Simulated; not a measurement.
# Th4Mg8, r2SCAN: a self-consistent calculation at fixed positions

Program: an electronic-structure code (development build), plane waves with its own PAW datasets. The cell is disordered. It was generated, and needn't be a real material.

## Input

Lengths are in Å, energies in eV and positions fractional. Keys for the starting density, mixing and convergence are left out.

```yaml
crystal:
  lattice:
    - [7.617908, 0.399831, 0.561744]
    - [-1.355091, 6.155512, 0.414319]
    - [-0.756934, -0.838645, 6.538512]
  atoms:
    - { symbol: Th, position: [0.378353, 0.021138, 0.602261] }
    - { symbol: Th, position: [0.095493, 0.103803, 0.009472] }
    - { symbol: Th, position: [0.63615, 0.539211, 0.543] }
    - { symbol: Th, position: [0.791673, 0.076726, 0.385895] }
    - { symbol: Mg, position: [0.301046, 0.49159, 0.259069] }
    - { symbol: Mg, position: [0.333204, 0.628009, 0.877359] }
    - { symbol: Mg, position: [0.125479, 0.356544, 0.589054] }
    - { symbol: Mg, position: [0.057765, 0.733034, 0.377465] }
    - { symbol: Mg, position: [0.981661, 0.641567, 0.815421] }
    - { symbol: Mg, position: [0.758892, 0.660893, 0.117579] }
    - { symbol: Mg, position: [0.472203, 0.005035, 0.076826] }
    - { symbol: Mg, position: [0.724698, 0.943495, 0.822921] }
kpoints:
  mp_grid: { grid: [3, 3, 3], shift: [0.0, 0.5, 0.5] }
magnetization:
  spin_polarized: false
scf:
  occupations: { method: fermi_dirac }
  lower_state_search: "off"
hamiltonian:
  pseudopotentials: { kind: paw }
  xc: r2scan
basis:
  ecutwfc: 500
```

## Result

- Free energy: -68383.2628 eV per cell, -5698.6052 eV per atom (its zero depends on the PAW datasets)
- Energy extrapolated to zero smearing: -68383.1107 eV per cell
- Valence electrons: 128
- k-points at the start of the run: 14
- Spin: not polarised

Electrons near each atom are the smooth valence density's integral over a sphere (radii in Å: Th 1.40, Mg 1.40). The spheres may overlap, only waves up to 11 Å⁻¹ are summed, and the values aren't ionic charges.

| Atom | Electrons |
|---|---|
| Th 1 | 8.55 |
| Th 2 | 8.54 |
| Th 3 | 8.56 |
| Th 4 | 8.59 |
| Mg 5 | 9.04 |
| Mg 6 | 9.06 |
| Mg 7 | 9.13 |
| Mg 8 | 9.04 |
| Mg 9 | 9.10 |
| Mg 10 | 9.05 |
| Mg 11 | 9.06 |
| Mg 12 | 9.20 |

Long-wave Fourier components of the smooth valence density, as its integral over the cell times exp(-iG·r), in electrons:

| h k l | d, Å | Re | Im |
|---|---|---|---|
| 1 0 0 | 7.542 | 3.91 | -4.29 |
| 0 0 1 | 6.622 | 0.09 | 3.34 |
| 0 1 0 | 6.232 | 0.59 | 16.8 |
| 1 -1 0 | 5.232 | 1.31 | 9.11 |
| 1 0 -1 | 5.115 | -4.97 | -0.87 |
| 1 0 1 | 4.848 | -3.37 | 1.80 |
| 0 1 -1 | 4.637 | 10.3 | 8.68 |
| 1 1 0 | 4.466 | -17.1 | 13.3 |
| 0 1 1 | 4.446 | 7.05 | 11.5 |
| 1 -1 -1 | 4.109 | 6.34 | 7.66 |
| 1 -1 1 | 4.101 | -1.77 | -2.94 |
| 1 1 -1 | 3.814 | -8.77 | 4.05 |
| 2 0 0 | 3.771 | -8.06 | -1.02 |
| 1 1 1 | 3.600 | -2.00 | -10.0 |

This state isn't known to be the ground state.
